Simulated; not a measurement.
# Mo4Ga2, r2SCAN: a self-consistent calculation at fixed positions

Program: an electronic-structure code (development build), plane waves with its own PAW datasets. The cell is a known structure type with other elements put in, at an estimated volume. It was generated, and needn't be a real material.

## Input

Lengths are in Å, energies in eV and positions fractional. Keys for the starting density, mixing and convergence are left out.

```yaml
crystal:
  lattice:
    - [-3.00283, 3.00283, 2.49956]
    - [3.00283, -3.00283, 2.49956]
    - [3.00283, 3.00283, -2.49956]
  atoms:
    - { symbol: Mo, position: [0.667, 0.167, 0.834] }
    - { symbol: Mo, position: [0.167, 0.333, 0.5] }
    - { symbol: Mo, position: [0.333, 0.833, 0.166] }
    - { symbol: Mo, position: [0.833, 0.667, 0.5] }
    - { symbol: Ga, position: [0.25, 0.25, 0.0] }
    - { symbol: Ga, position: [0.75, 0.75, 0.0] }
kpoints:
  mp_grid: { grid: [5, 5, 4], shift: [0.0, 0.0, 0.5] }
magnetization:
  spin_polarized: false
scf:
  occupations: { method: fermi_dirac }
  lower_state_search: "off"
hamiltonian:
  pseudopotentials: { kind: paw }
  xc: r2scan
basis:
  ecutwfc: 500
```

## Result

- Free energy: -27450.2774 eV per cell, -4575.0462 eV per atom (its zero depends on the PAW datasets)
- Energy extrapolated to zero smearing: -27450.2034 eV per cell
- Valence electrons: 82
- k-points at the start of the run: 30
- Spin: not polarised

Electrons near each atom are the smooth valence density's integral over a sphere (radii in Å: Mo 1.40, Ga 1.40). The spheres may overlap, only waves up to 11 Å⁻¹ are summed, and the values aren't ionic charges.

| Atom | Electrons |
|---|---|
| Mo 1 | 12.71 |
| Mo 2 | 12.71 |
| Mo 3 | 12.71 |
| Mo 4 | 12.71 |
| Ga 5 | 13.12 |
| Ga 6 | 13.12 |

Long-wave Fourier components of the smooth valence density, as its integral over the cell times exp(-iG·r), in electrons:

| h k l | d, Å | Re | Im |
|---|---|---|---|
| 0 0 1 | 4.247 | 11.1 | 0.00 |
| 1 -1 0 | 4.247 | 11.1 | 0.00 |
| 1 -1 1 | 3.003 | 2.69 | 0.00 |
| 1 -1 -1 | 3.003 | 2.69 | 0.00 |
| 1 1 -1 | 2.500 | 8.18 | 0.00 |
| 0 1 1 | 2.366 | 16.9 | 0.00 |
| 0 1 -2 | 2.366 | -16.9 | 0.00 |
| 1 0 1 | 2.366 | -16.9 | 0.00 |
| 1 0 -2 | 2.366 | 16.9 | 0.00 |
| 1 -2 0 | 2.366 | -16.9 | 0.00 |
| 1 -2 1 | 2.366 | 16.9 | 0.00 |
| 2 -1 0 | 2.366 | 16.9 | 0.00 |
| 2 -1 -1 | 2.366 | -16.9 | 0.00 |
| 0 2 -1 | 2.154 | -19.6 | 0.00 |

This state isn't known to be the ground state.
